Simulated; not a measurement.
# Re4Si4, PBE: a self-consistent calculation at fixed positions

Program: an electronic-structure code (development build), plane waves with its own PAW datasets. The cell matches entry 4124670 of the Crystallography Open Database, at 1.032 times its volume per atom.

## Input

Lengths are in Å, energies in eV and positions fractional. Keys for the starting density, mixing and convergence are left out.

```yaml
crystal:
  lattice:
    - [4.825972, 0.0, 0.0]
    - [0.0, 4.825972, 0.0]
    - [0.0, 0.0, 4.825972]
  atoms:
    - { symbol: Re, position: [0.14, 0.14, 0.14] }
    - { symbol: Re, position: [0.36, 0.86, 0.64] }
    - { symbol: Re, position: [0.64, 0.36, 0.86] }
    - { symbol: Re, position: [0.86, 0.64, 0.36] }
    - { symbol: Si, position: [0.84, 0.84, 0.84] }
    - { symbol: Si, position: [0.66, 0.16, 0.34] }
    - { symbol: Si, position: [0.34, 0.66, 0.16] }
    - { symbol: Si, position: [0.16, 0.34, 0.66] }
kpoints:
  mp_grid: { grid: [4, 4, 4], shift: [0.5, 0.5, 0.5] }
magnetization:
  spin_polarized: false
scf:
  occupations: { method: fermi_dirac }
  lower_state_search: "off"
hamiltonian:
  pseudopotentials: { kind: paw }
  xc: pbe
basis:
  ecutwfc: 420
```

## Result

- Free energy: -46017.7181 eV per cell, -5752.2148 eV per atom (its zero depends on the PAW datasets)
- Energy extrapolated to zero smearing: -46017.6198 eV per cell
- Valence electrons: 76
- k-points at the start of the run: 4
- Spin: not polarised

Electrons near each atom are the smooth valence density's integral over a sphere (radii in Å: Re 1.40, Si 1.40). The spheres may overlap, only waves up to 11 Å⁻¹ are summed, and the values aren't ionic charges.

| Atom | Electrons |
|---|---|
| Re 1 | 13.89 |
| Re 2 | 13.89 |
| Re 3 | 13.89 |
| Re 4 | 13.89 |
| Si 5 | 3.90 |
| Si 6 | 3.90 |
| Si 7 | 3.90 |
| Si 8 | 3.90 |

Long-wave Fourier components of the smooth valence density, as its integral over the cell times exp(-iG·r), in electrons:

| h k l | d, Å | Re | Im |
|---|---|---|---|
| 0 1 1 | 3.413 | 0.00 | -15.7 |
| 0 1 -1 | 3.413 | 0.00 | -15.7 |
| 1 0 1 | 3.413 | 0.00 | -15.7 |
| 1 0 -1 | 3.413 | 0.00 | 15.7 |
| 1 1 0 | 3.413 | 0.00 | -15.7 |
| 1 -1 0 | 3.413 | 0.00 | -15.7 |
| 1 1 1 | 2.786 | 8.39 | 11.7 |
| 1 1 -1 | 2.786 | 8.39 | -11.7 |
| 1 -1 1 | 2.786 | 8.39 | -11.7 |
| 1 -1 -1 | 2.786 | 8.39 | 11.7 |
| 0 0 2 | 2.413 | -5.37 | 0.00 |
| 0 2 0 | 2.413 | -5.37 | 0.00 |
| 2 0 0 | 2.413 | -5.37 | 0.00 |
| 0 1 2 | 2.158 | 0.00 | -12.7 |

This state isn't known to be the ground state.
